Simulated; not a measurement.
# F6PtCs2, PBE with spin-orbit coupling: a self-consistent calculation at fixed positions

Program: an electronic-structure code (development build), plane waves with its own PAW datasets. The cell is a known structure type with other elements put in, at an estimated volume. It was generated, and needn't be a real material.

## Input

Lengths are in Å, energies in eV and positions fractional. Keys for the starting density, mixing and convergence are left out.

```yaml
crystal:
  lattice:
    - [0.0, 4.546362, 4.546362]
    - [4.546362, 0.0, 4.546362]
    - [4.546362, 4.546362, 0.0]
  atoms:
    - { symbol: F, position: [0.79, 0.21, 0.21] }
    - { symbol: F, position: [0.21, 0.79, 0.21] }
    - { symbol: F, position: [0.21, 0.79, 0.79] }
    - { symbol: F, position: [0.79, 0.21, 0.79] }
    - { symbol: F, position: [0.21, 0.21, 0.79] }
    - { symbol: F, position: [0.79, 0.79, 0.21] }
    - { symbol: Pt, position: [0.0, 0.0, 0.0] }
    - { symbol: Cs, position: [0.25, 0.25, 0.25] }
    - { symbol: Cs, position: [0.75, 0.75, 0.75] }
kpoints:
  mp_grid: { grid: [4, 4, 4], shift: [0.0, 0.0, 0.0] }
magnetization:
  noncollinear: true
  spin_orbit: true
scf:
  occupations: { method: fermi_dirac }
hamiltonian:
  pseudopotentials: { kind: paw_fr }
  xc: pbe
basis:
  ecutwfc: 420
```

## Result

- Free energy: -28760.8544 eV per cell, -3195.6505 eV per atom (its zero depends on the PAW datasets)
- Energy extrapolated to zero smearing: -28760.8544 eV per cell
- Valence electrons: 78
- k-points at the start of the run: 8
- Spin: spinor wavefunctions, with every site's spin moment under 0.01 μB

Electrons near each atom are the smooth valence density's integral over a sphere (radii in Å: F 0.96, Pt 1.40, Cs 1.40). The spheres may overlap, only waves up to 11 Å⁻¹ are summed, and the values aren't ionic charges.

| Atom | Electrons |
|---|---|
| F 1 | 6.73 |
| F 2 | 6.73 |
| F 3 | 6.73 |
| F 4 | 6.73 |
| F 5 | 6.73 |
| F 6 | 6.73 |
| Pt 7 | 17.94 |
| Cs 8 | 6.69 |
| Cs 9 | 6.69 |

Long-wave Fourier components of the smooth valence density, as the integral over the cell of the density times exp(-iG·r), in electrons:

| h k l | d, Å | Re | Im |
|---|---|---|---|
| 0 1 0 | 5.250 | 24.4 | 0.00 |
| 1 0 0 | 5.250 | 24.4 | 0.00 |
| 0 0 1 | 5.250 | 24.4 | 0.00 |
| 1 1 1 | 5.250 | 24.4 | 0.00 |
| 0 1 1 | 4.546 | 17.4 | 0.00 |
| 1 0 1 | 4.546 | 17.4 | 0.00 |
| 1 1 0 | 4.546 | 17.4 | 0.00 |
| 1 -1 0 | 3.215 | 9.49 | 0.00 |
| 0 1 -1 | 3.215 | 9.49 | 0.00 |
| 1 0 -1 | 3.215 | 9.49 | 0.00 |
| 1 2 1 | 3.215 | 9.49 | 0.00 |
| 2 1 1 | 3.215 | 9.49 | 0.00 |
| 1 1 2 | 3.215 | 9.49 | 0.00 |
| 0 2 1 | 2.742 | 7.75 | 0.00 |

This state isn't known to be the ground state.
